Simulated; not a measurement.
# Au2SrSi2, a composed functional: a self-consistent calculation at fixed positions

Program: an electronic-structure code (development build), plane waves with its own PAW datasets. The cell is strained, with displaced atoms. It was generated, and needn't be a real material.

## Input

Lengths are in Å, energies in eV and positions fractional. Keys for the starting density, mixing and convergence are left out.

```yaml
crystal:
  lattice:
    - [-0.02367, 4.447214, 0.022379]
    - [4.486099, -0.02367, 0.002793]
    - [2.227975, 2.185808, -5.076667]
  atoms:
    - { symbol: Au, position: [0.790785, 0.270621, 0.469426] }
    - { symbol: Au, position: [0.256987, 0.719336, 0.553876] }
    - { symbol: Sr, position: [0.996785, 0.036593, 0.993989] }
    - { symbol: Si, position: [0.396199, 0.430614, 0.223541] }
    - { symbol: Si, position: [0.618163, 0.556688, 0.725627] }
kpoints:
  mp_grid: { grid: [3, 3, 2], shift: [0, 0, 0] }
magnetization:
  spin_polarized: false
scf:
  occupations: { method: fermi_dirac }
hamiltonian:
  pseudopotentials: { kind: paw }
  xc:
    exchange: pbe
    correlation: pbe
    exx: { coeff: 0.128, omega: 0.312 }
basis:
  ecutwfc: 420
```

## Result

The hybrid ran on the mesh above. Its free energy and density were then corrected to a 5×5×4 mesh, by adding the change that a PBE run showed between the two meshes.

- Free energy: -31120.5101 eV per cell, -6224.1020 eV per atom (its zero depends on the PAW datasets)
- Valence electrons: 56
- k-points at the start of the run: 10
- Spin: not polarised

Electrons near each atom are the smooth valence density's integral over a sphere (radii in Å: Au 1.40, Sr 1.40, Si 1.40). The spheres may overlap, only waves up to 11 Å⁻¹ are summed, and the values aren't ionic charges.

| Atom | Electrons |
|---|---|
| Au 1 | 18.06 |
| Au 2 | 18.09 |
| Sr 3 | 8.09 |
| Si 4 | 3.27 |
| Si 5 | 3.86 |

Long-wave Fourier components of the smooth valence density, as its integral over the cell times exp(-iG·r), in electrons:

| h k l | d, Å | Re | Im |
|---|---|---|---|
| 0 0 1 | 5.089 | -23.2 | 2.55 |
| 0 1 0 | 4.107 | -2.29 | -1.74 |
| 0 1 1 | 4.103 | 1.57 | -1.40 |
| 1 0 0 | 4.090 | 6.20 | -0.20 |
| 1 0 1 | 4.060 | 8.14 | -0.94 |
| 1 -1 0 | 3.175 | -17.1 | 5.48 |
| 1 1 1 | 3.142 | -17.1 | 4.22 |
| 1 0 -1 | 2.711 | -2.77 | 0.35 |
| 0 1 -1 | 2.708 | 13.2 | -0.17 |
| 0 1 2 | 2.704 | 12.8 | -1.04 |
| 1 -1 -1 | 2.701 | 24.1 | -1.31 |
| 1 -1 1 | 2.686 | 23.5 | -3.90 |
| 1 0 2 | 2.684 | -3.36 | 3.24 |
| 1 1 0 | 2.683 | 24.6 | -3.27 |

This state isn't known to be the ground state.
